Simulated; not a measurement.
# Ho2O2Cl2, r2SCAN: a self-consistent calculation at fixed positions

Program: an electronic-structure code (development build), plane waves with its own PAW datasets. The cell is strained, with displaced atoms. It was generated, and needn't be a real material.

## Input

Lengths are in Å, energies in eV and positions fractional. Keys for the starting density, mixing and convergence are left out.

```yaml
crystal:
  lattice:
    - [3.917701, 0.012124, 0.034091]
    - [0.012124, 3.877245, -0.048767]
    - [0.057813, -0.082702, 6.887377]
  atoms:
    - { symbol: Ho, position: [0.992467, 0.488555, 0.172089] }
    - { symbol: Ho, position: [0.500489, 0.004634, 0.826932] }
    - { symbol: O, position: [0.001561, 0.009764, 0.004064] }
    - { symbol: O, position: [0.512625, 0.498198, 0.006884] }
    - { symbol: Cl, position: [0.00269, 0.49251, 0.629798] }
    - { symbol: Cl, position: [0.501991, 0.006458, 0.369367] }
kpoints:
  mp_grid: { grid: [5, 5, 3], shift: [0.5, 0.5, 0.5] }
magnetization:
  spin_polarized: false
scf:
  occupations: { method: gaussian, width: 0.2515 }
  lower_state_search: standard
hamiltonian:
  pseudopotentials: { kind: paw }
  xc: r2scan
total_charge: -2
basis:
  ecutwfc: 500
```

## Result

- Free energy: -25950.0300 eV per cell, -4325.0050 eV per atom (its zero depends on the PAW datasets)
- Energy extrapolated to zero smearing: -25949.6424 eV per cell
- Valence electrons: 70
- k-points at the start of the run: 38
- Spin: not polarised

Electrons near each atom are the smooth valence density's integral over a sphere (radii in Å: Ho 1.40, O 0.95, Cl 1.28). The spheres may overlap, only waves up to 11 Å⁻¹ are summed, and the values aren't ionic charges.

| Atom | Electrons |
|---|---|
| Ho 1 | 19.40 |
| Ho 2 | 19.34 |
| O 3 | 5.83 |
| O 4 | 5.83 |
| Cl 5 | 6.40 |
| Cl 6 | 6.40 |

Long-wave Fourier components of the smooth valence density, as its integral over the cell times exp(-iG·r), in electrons:

| h k l | d, Å | Re | Im |
|---|---|---|---|
| 0 0 1 | 6.885 | 21.0 | -0.37 |
| 1 0 0 | 3.917 | -0.01 | 1.15 |
| 0 1 0 | 3.876 | 0.03 | -2.38 |
| 0 0 2 | 3.442 | -7.45 | -0.79 |
| 1 0 1 | 3.430 | 0.76 | -19.4 |
| 0 1 -1 | 3.414 | 0.48 | -21.1 |
| 1 0 -1 | 3.380 | -0.60 | 20.7 |
| 0 1 1 | 3.343 | -0.60 | 19.3 |
| 1 1 0 | 2.764 | -23.4 | -1.65 |
| 1 -1 0 | 2.746 | -23.3 | -0.08 |
| 1 0 2 | 2.608 | 0.58 | -26.1 |
| 0 1 -2 | 2.606 | 0.30 | -25.8 |
| 1 -1 1 | 2.577 | 0.94 | -0.55 |
| 1 1 -1 | 2.570 | 2.10 | -0.73 |

This state isn't known to be the ground state.
